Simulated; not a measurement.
# SnHfTi, a composed functional: a self-consistent calculation at fixed positions

Program: an electronic-structure code (development build), plane waves with its own PAW datasets. The cell is a known structure type with other elements put in, then strained and with its atoms displaced. It was generated, and needn't be a real material.

## Input

Lengths are in Å, energies in eV and positions fractional. Keys for the starting density, mixing and convergence are left out.

```yaml
crystal:
  lattice:
    - [0.084971, 3.37368, 3.198568]
    - [3.147638, 0.113072, 3.170468]
    - [3.108221, 3.306162, 0.152489]
  atoms:
    - { symbol: Sn, position: [0.500578, 0.487762, 0.504513] }
    - { symbol: Hf, position: [0.00966, 0.988492, 0.005886] }
    - { symbol: Ti, position: [0.247961, 0.268738, 0.253282] }
kpoints:
  mp_grid: { grid: [5, 5, 5], shift: [0.0, 0.0, 0.0] }
magnetization:
  spin_polarized: false
scf:
  occupations: { method: fermi_dirac, width: 0.0259 }
  lower_state_search: "off"
hamiltonian:
  pseudopotentials: { kind: paw }
  xc: { exchange: r2scan, correlation: pbe }
basis:
  ecutwfc: 500
```

## Result

- Free energy: -24271.2095 eV per cell, -8090.4032 eV per atom (its zero depends on the PAW datasets)
- Energy extrapolated to zero smearing: -24271.2027 eV per cell
- Valence electrons: 52
- k-points at the start of the run: 63
- Spin: not polarised

Electrons near each atom are the smooth valence density's integral over a sphere (radii in Å: Sn 1.40, Hf 1.40, Ti 1.40). The spheres may overlap, only waves up to 11 Å⁻¹ are summed, and the values aren't ionic charges.

| Atom | Electrons |
|---|---|
| Sn 1 | 12.56 |
| Hf 2 | 24.10 |
| Ti 3 | 11.28 |

Long-wave Fourier components of the smooth valence density, as its integral over the cell times exp(-iG·r), in electrons:

| h k l | d, Å | Re | Im |
|---|---|---|---|
| 1 1 1 | 3.778 | 11.1 | 7.56 |
| 1 0 0 | 3.641 | 10.0 | -9.54 |
| 0 1 0 | 3.608 | 8.86 | -7.61 |
| 0 0 1 | 3.542 | 9.64 | -8.68 |
| 1 0 1 | 3.279 | 19.3 | -2.00 |
| 1 1 0 | 3.103 | 18.6 | 1.61 |
| 0 1 1 | 3.083 | 18.6 | 2.07 |
| 2 1 1 | 2.320 | 26.1 | -1.62 |
| 1 1 2 | 2.261 | 25.4 | -1.59 |
| 1 -1 0 | 2.232 | 25.0 | -1.58 |
| 1 2 1 | 2.232 | 24.9 | 0.03 |
| 0 1 -1 | 2.193 | 24.6 | 1.57 |
| 1 0 -1 | 2.145 | 24.2 | 0.01 |
| 2 1 2 | 2.003 | 6.29 | -6.23 |

This state isn't known to be the ground state.
